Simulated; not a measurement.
# Nb2P2, r2SCAN +U: a self-consistent calculation at fixed positions

Program: an electronic-structure code (development build), plane waves with its own PAW datasets. The cell is a known structure type with other elements put in, at an estimated volume. It was generated, and needn't be a real material.

## Input

Lengths are in Å, energies in eV and positions fractional. Keys for the starting density, mixing and convergence are left out.

```yaml
crystal:
  lattice:
    - [2.76895976, 2.76895976, 0.0]
    - [-2.76895976, 2.76895976, 0.0]
    - [0.0, 0.0, 5.53791952]
  atoms:
    - { symbol: Nb, position: [0.0, 0.0, 0.0], spin: 1.0 }
    - { symbol: Nb, position: [0.5, 0.5, 0.5], spin: -1.0 }
    - { symbol: P, position: [0.5, 0.0, 0.25] }
    - { symbol: P, position: [0.0, 0.5, 0.75] }
kpoints:
  mp_grid: { grid: [5, 5, 3], shift: [0.5, 0.5, 0.0] }
magnetization:
  spin_polarized: true
scf:
  occupations: { method: fermi_dirac }
hamiltonian:
  pseudopotentials: { kind: paw }
  xc: r2scan
  hubbard:
    sites: [{ species: Nb, l: d, u_eff: 1.62 }]
    projectors: all-electron-ortho-atomic
basis:
  ecutwfc: 500
```

## Result

- Free energy: -10642.6526 eV per cell, -2660.6632 eV per atom (its zero depends on the PAW datasets)
- Energy extrapolated to zero smearing: -10642.6119 eV per cell
- Valence electrons: 36
- k-points at the start of the run: 12
- Spin: collinear
- Total spin moment of the cell: about -2.4 μB

Electrons near each atom are the smooth valence density's integral over a sphere (radii in Å: Nb 1.40, P 1.39). The spheres may overlap, only waves up to 11 Å⁻¹ are summed, and the values aren't ionic charges. The spin moments are the program's own, from other spheres that don't overlap.

| Atom | Electrons | Spin moment, μB |
|---|---|---|
| Nb 1 | 11.48 | -0.74 |
| Nb 2 | 11.48 | -0.80 |
| P 3 | 5.11 | 0.06 |
| P 4 | 5.11 | 0.06 |

Long-wave Fourier components of the smooth valence density, as its integral over the cell times exp(-iG·r), in electrons:

| h k l | d, Å | Re | Im |
|---|---|---|---|
| 0 0 1 | 5.538 | -0.03 | 0.00 |
| 0 1 0 | 3.916 | 0.03 | 0.00 |
| 1 0 0 | 3.916 | 0.03 | 0.00 |
| 0 1 1 | 3.197 | 14.4 | -4.22 |
| 0 1 -1 | 3.197 | 14.4 | 4.22 |
| 1 0 1 | 3.197 | 14.4 | 4.22 |
| 1 0 -1 | 3.197 | 14.4 | -4.22 |
| 0 0 2 | 2.769 | 9.26 | 0.00 |
| 1 1 0 | 2.769 | 9.34 | 0.00 |
| 1 -1 0 | 2.769 | 9.34 | 0.00 |
| 0 1 2 | 2.261 | -0.05 | -0.01 |
| 0 1 -2 | 2.261 | -0.05 | 0.01 |
| 1 0 2 | 2.261 | -0.05 | 0.01 |
| 1 0 -2 | 2.261 | -0.05 | -0.01 |

This state isn't known to be the ground state.
